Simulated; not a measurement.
# Gd3S3Se3, LDA: a self-consistent calculation at fixed positions

Program: an electronic-structure code (development build), plane waves with its own PAW datasets. The cell is a known structure type with other elements put in, then strained and with its atoms displaced. It was generated, and needn't be a real material.

## Input

Lengths are in Å, energies in eV and positions fractional. Keys for the starting density, mixing and convergence are left out.

```yaml
crystal:
  lattice:
    - [4.913186, 8.541742, 0.005481]
    - [-4.908488, 8.53903, -0.023328]
    - [0.011213, -0.00401, 3.841143]
  atoms:
    - { symbol: Gd, position: [0.831887, 0.361762, 0.496616] }
    - { symbol: Gd, position: [0.357567, 0.828092, 0.446206] }
    - { symbol: Gd, position: [0.8084, 0.820975, 0.519428] }
    - { symbol: S, position: [0.184696, 0.182072, 0.49719] }
    - { symbol: S, position: [0.198094, 0.625615, 0.467746] }
    - { symbol: S, position: [0.639799, 0.181926, 0.46139] }
    - { symbol: Se, position: [0.499842, 0.991487, 0.050096] }
    - { symbol: Se, position: [0.981904, 0.520285, 0.079948] }
    - { symbol: Se, position: [0.490089, 0.530241, 0.180757] }
kpoints:
  mp_grid: { grid: [2, 2, 5], shift: [0.5, 0.5, 0.0] }
magnetization:
  spin_polarized: false
scf:
  occupations: { method: gaussian, width: 0.0671 }
  lower_state_search: "off"
hamiltonian:
  pseudopotentials: { kind: paw }
  xc: lda
basis:
  ecutwfc: 420
```

## Result

- Free energy: -46119.9526 eV per cell, -5124.4392 eV per atom (its zero depends on the PAW datasets)
- Energy extrapolated to zero smearing: -46119.6934 eV per cell
- Valence electrons: 120
- k-points at the start of the run: 10
- Spin: not polarised

Electrons near each atom are the smooth valence density's integral over a sphere (radii in Å: Gd 1.40, S 1.32, Se 1.40). The spheres may overlap, only waves up to 11 Å⁻¹ are summed, and the values aren't ionic charges.

| Atom | Electrons |
|---|---|
| Gd 1 | 15.68 |
| Gd 2 | 15.75 |
| Gd 3 | 15.68 |
| S 4 | 4.95 |
| S 5 | 4.92 |
| S 6 | 4.93 |
| Se 7 | 14.74 |
| Se 8 | 14.77 |
| Se 9 | 14.79 |

Long-wave Fourier components of the smooth valence density, as its integral over the cell times exp(-iG·r), in electrons:

| h k l | d, Å | Re | Im |
|---|---|---|---|
| 1 1 0 | 8.540 | -13.4 | -15.3 |
| 1 0 0 | 8.516 | -11.2 | 11.5 |
| 0 1 0 | 8.512 | -9.94 | 16.2 |
| 2 1 0 | 4.927 | -30.5 | -3.87 |
| 1 2 0 | 4.925 | -29.6 | -0.04 |
| 1 -1 0 | 4.911 | -31.2 | 2.74 |
| 2 2 0 | 4.270 | 13.3 | -23.1 |
| 2 0 0 | 4.258 | 12.4 | 28.2 |
| 0 2 0 | 4.256 | 14.4 | 17.4 |
| 0 0 1 | 3.841 | -19.5 | -25.8 |
| 0 1 -1 | 3.509 | -12.0 | -16.4 |
| 1 0 1 | 3.507 | -13.5 | 3.80 |
| 1 1 -1 | 3.506 | -12.6 | 12.9 |
| 1 1 1 | 3.500 | -23.3 | 3.96 |

This state isn't known to be the ground state.
